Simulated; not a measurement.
# Ir6Hf2B7, r2SCAN: a self-consistent calculation at fixed positions

Program: an electronic-structure code (development build), plane waves with its own PAW datasets. The cell is a crystal's, with a point defect. It was generated, and needn't be a real material.

## Input

Lengths are in Å, energies in eV and positions fractional. Keys for the starting density, mixing and convergence are left out.

```yaml
crystal:
  lattice:
    - [7.469983, 0.015235, -0.036796]
    - [-3.721797, 6.413877, 0.028339]
    - [-0.016999, 0.005303, 3.477482]
  atoms:
    - { symbol: Ir, position: [0.078979, 0.339453, 0.244735] }
    - { symbol: Ir, position: [0.750208, 0.073006, 0.765575] }
    - { symbol: Ir, position: [0.667898, 0.738314, 0.255433] }
    - { symbol: Ir, position: [0.927428, 0.687978, 0.742921] }
    - { symbol: Ir, position: [0.244364, 0.915101, 0.282843] }
    - { symbol: Ir, position: [0.333003, 0.255151, 0.758989] }
    - { symbol: Hf, position: [0.334207, 0.670943, 0.769765] }
    - { symbol: Hf, position: [0.670216, 0.348527, 0.222919] }
    - { symbol: B, position: [0.018384, 0.014863, 0.997764] }
    - { symbol: B, position: [0.009111, 0.014924, 0.479719] }
    - { symbol: B, position: [0.381829, 0.439931, 0.255319] }
    - { symbol: B, position: [0.962528, 0.386503, 0.756274] }
    - { symbol: B, position: [0.550301, 0.961482, 0.260172] }
    - { symbol: B, position: [0.605386, 0.556657, 0.768631] }
    - { symbol: B, position: [0.437908, 0.039531, 0.765944] }
kpoints:
  mp_grid: { grid: [3, 3, 5], shift: [0.0, 0.0, 0.5] }
magnetization:
  spin_polarized: false
scf:
  occupations: { method: fermi_dirac }
  lower_state_search: "off"
hamiltonian:
  pseudopotentials: { kind: paw }
  xc: r2scan
basis:
  ecutwfc: 500
```

## Result

- Free energy: -104261.3088 eV per cell, -6950.7539 eV per atom (its zero depends on the PAW datasets)
- Energy extrapolated to zero smearing: -104261.2399 eV per cell
- Valence electrons: 175
- k-points at the start of the run: 23
- Spin: not polarised

Electrons near each atom are the smooth valence density's integral over a sphere (radii in Å: Ir 1.40, Hf 1.40, B 1.15). The spheres may overlap, only waves up to 11 Å⁻¹ are summed, and the values aren't ionic charges.

| Atom | Electrons |
|---|---|
| Ir 1 | 16.66 |
| Ir 2 | 16.55 |
| Ir 3 | 16.57 |
| Ir 4 | 16.31 |
| Ir 5 | 16.50 |
| Ir 6 | 16.67 |
| Hf 7 | 24.22 |
| Hf 8 | 24.14 |
| B 9 | 3.23 |
| B 10 | 3.24 |
| B 11 | 3.47 |
| B 12 | 3.40 |
| B 13 | 3.26 |
| B 14 | 3.46 |
| B 15 | 3.31 |

Long-wave Fourier components of the smooth valence density, as its integral over the cell times exp(-iG·r), in electrons:

| h k l | d, Å | Re | Im |
|---|---|---|---|
| 1 0 0 | 6.468 | -11.8 | -0.37 |
| 1 -1 0 | 6.445 | -6.07 | -0.28 |
| 0 1 0 | 6.421 | -10.5 | 1.56 |
| 2 -1 0 | 3.735 | 11.1 | 2.61 |
| 1 1 0 | 3.721 | 12.2 | -2.72 |
| 1 -2 0 | 3.708 | 6.30 | 0.31 |
| 0 0 1 | 3.477 | 4.79 | 1.71 |
| 2 0 0 | 3.234 | -31.3 | -0.22 |
| 2 -2 0 | 3.223 | -32.9 | -5.84 |
| 0 2 0 | 3.211 | -29.3 | 4.92 |
| 1 -1 -1 | 3.073 | 15.4 | 3.49 |
| 1 0 -1 | 3.072 | -20.2 | 2.21 |
| 0 1 1 | 3.062 | -20.8 | -0.72 |
| 1 0 1 | 3.054 | 14.3 | 3.13 |

This state isn't known to be the ground state.
